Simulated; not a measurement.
# Ga2CaAl2, r2SCAN: a self-consistent calculation at fixed positions

Program: an electronic-structure code (development build), plane waves with its own PAW datasets. The cell is strained, with displaced atoms. It was generated, and needn't be a real material.

## Input

Lengths are in Å, energies in eV and positions fractional. Keys for the starting density, mixing and convergence are left out.

```yaml
crystal:
  lattice:
    - [-0.058491, 4.265299, 0.011515]
    - [4.328731, -0.058491, 0.008846]
    - [2.123732, 2.08858, -5.567858]
  atoms:
    - { symbol: Ga, position: [0.389237, 0.373893, 0.22841] }
    - { symbol: Ga, position: [0.592545, 0.652243, 0.781457] }
    - { symbol: Ca, position: [0.034246, 0.006234, 0.986851] }
    - { symbol: Al, position: [0.74125, 0.261913, 0.49932] }
    - { symbol: Al, position: [0.244897, 0.717637, 0.519459] }
kpoints:
  mp_grid: { grid: [5, 5, 3], shift: [0.0, 0.5, 0.0] }
magnetization:
  spin_polarized: false
scf:
  occupations: { method: fermi_dirac }
  lower_state_search: "off"
hamiltonian:
  pseudopotentials: { kind: paw }
  xc: r2scan
basis:
  ecutwfc: 500
```

## Result

- Free energy: -10484.8987 eV per cell, -2096.9797 eV per atom (its zero depends on the PAW datasets)
- Energy extrapolated to zero smearing: -10484.8720 eV per cell
- Valence electrons: 42
- k-points at the start of the run: 38
- Spin: not polarised

Electrons near each atom are the smooth valence density's integral over a sphere (radii in Å: Ga 1.40, Ca 1.40, Al 1.40). The spheres may overlap, only waves up to 11 Å⁻¹ are summed, and the values aren't ionic charges.

| Atom | Electrons |
|---|---|
| Ga 1 | 12.22 |
| Ga 2 | 12.28 |
| Ca 3 | 8.39 |
| Al 4 | 2.04 |
| Al 5 | 2.03 |

Long-wave Fourier components of the smooth valence density, as the integral over the cell of the density times exp(-iG·r), in electrons:

| h k l | d, Å | Re | Im |
|---|---|---|---|
| 0 0 1 | 5.578 | 8.09 | 0.78 |
| 0 1 0 | 4.040 | -6.90 | 0.81 |
| 0 1 1 | 4.029 | -11.0 | 2.35 |
| 1 0 0 | 3.990 | -10.1 | -2.44 |
| 1 0 1 | 3.976 | -8.12 | -1.31 |
| 1 -1 0 | 3.080 | 22.3 | 1.53 |
| 1 1 1 | 2.997 | 22.5 | -2.02 |
| 0 1 -1 | 2.826 | 16.9 | -1.21 |
| 0 1 2 | 2.814 | 11.4 | -0.25 |
| 1 0 -1 | 2.810 | 13.0 | -0.84 |
| 1 0 2 | 2.795 | 15.1 | -0.31 |
| 0 0 2 | 2.789 | -10.8 | 1.82 |
| 1 -1 -1 | 2.697 | 12.0 | -0.13 |
| 1 -1 1 | 2.695 | 4.31 | -0.65 |

This state isn't known to be the ground state.
